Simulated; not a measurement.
# Os2V5C3, a composed functional: a self-consistent calculation at fixed positions

Program: an electronic-structure code (development build), plane waves with its own PAW datasets. The cell is a stack of two films. It was generated, and needn't be a real material.

## Input

Lengths are in Å, energies in eV and positions fractional. Keys for the starting density, mixing and convergence are left out.

```yaml
crystal:
  lattice:
    - [2.968822, -0.053232, 0.003894]
    - [0.075282, -4.149159, 0.00645]
    - [0.012326, -0.014435, 9.280659]
  atoms:
    - { symbol: Os, position: [0.038827, 0.23446, 0.111211] }
    - { symbol: Os, position: [0.041559, 0.719256, 0.327319] }
    - { symbol: V, position: [0.561852, 0.733125, 0.102657] }
    - { symbol: V, position: [0.56764, 0.24063, 0.33142] }
    - { symbol: V, position: [0.989007, 0.153062, 0.54586] }
    - { symbol: V, position: [0.475483, 0.65956, 0.708955] }
    - { symbol: V, position: [0.98283, 0.160442, 0.870661] }
    - { symbol: C, position: [0.984643, 0.662045, 0.544482] }
    - { symbol: C, position: [0.490278, 0.150872, 0.705479] }
    - { symbol: C, position: [0.984799, 0.654718, 0.868758] }
kpoints:
  mp_grid: { grid: [6, 4, 2], shift: [0.5, 0.0, 0.0] }
magnetization:
  spin_polarized: false
scf:
  occupations: { method: fermi_dirac, width: 0.0302 }
  lower_state_search: "off"
hamiltonian:
  pseudopotentials: { kind: paw }
  xc: { exchange: rpw86, correlation: pbe }
basis:
  ecutwfc: 420
```

## Result

- Free energy: -38354.5633 eV per cell, -3835.4563 eV per atom (its zero depends on the PAW datasets)
- Energy extrapolated to zero smearing: -38354.5508 eV per cell
- Valence electrons: 109
- k-points at the start of the run: 24
- Spin: not polarised

Electrons near each atom are the smooth valence density's integral over a sphere (radii in Å: Os 1.40, V 1.40, C 1.06). The spheres may overlap, only waves up to 11 Å⁻¹ are summed, and the values aren't ionic charges.

| Atom | Electrons |
|---|---|
| Os 1 | 15.28 |
| Os 2 | 15.28 |
| V 3 | 12.66 |
| V 4 | 12.96 |
| V 5 | 12.91 |
| V 6 | 12.91 |
| V 7 | 12.93 |
| C 8 | 3.95 |
| C 9 | 3.98 |
| C 10 | 3.79 |

Long-wave Fourier components of the smooth valence density, as its integral over the cell times exp(-iG·r), in electrons:

| h k l | d, Å | Re | Im |
|---|---|---|---|
| 0 0 1 | 9.281 | -0.32 | -9.24 |
| 0 0 2 | 4.640 | -8.62 | -3.75 |
| 0 1 0 | 4.147 | 2.66 | -5.92 |
| 0 1 1 | 3.791 | 0.17 | 0.31 |
| 0 1 -1 | 3.782 | 0.15 | -2.88 |
| 0 1 2 | 3.097 | 10.0 | -6.85 |
| 0 0 3 | 3.094 | 2.20 | -7.04 |
| 0 1 -2 | 3.087 | 2.69 | -10.0 |
| 1 0 0 | 2.967 | 12.8 | 2.63 |
| 1 0 1 | 2.829 | 1.86 | -0.65 |
| 1 0 -1 | 2.824 | -1.76 | 1.85 |
| 1 0 2 | 2.503 | 12.5 | 9.81 |
| 1 0 -2 | 2.497 | 15.0 | -6.73 |
| 0 1 3 | 2.483 | 2.41 | 16.1 |

This state isn't known to be the ground state.
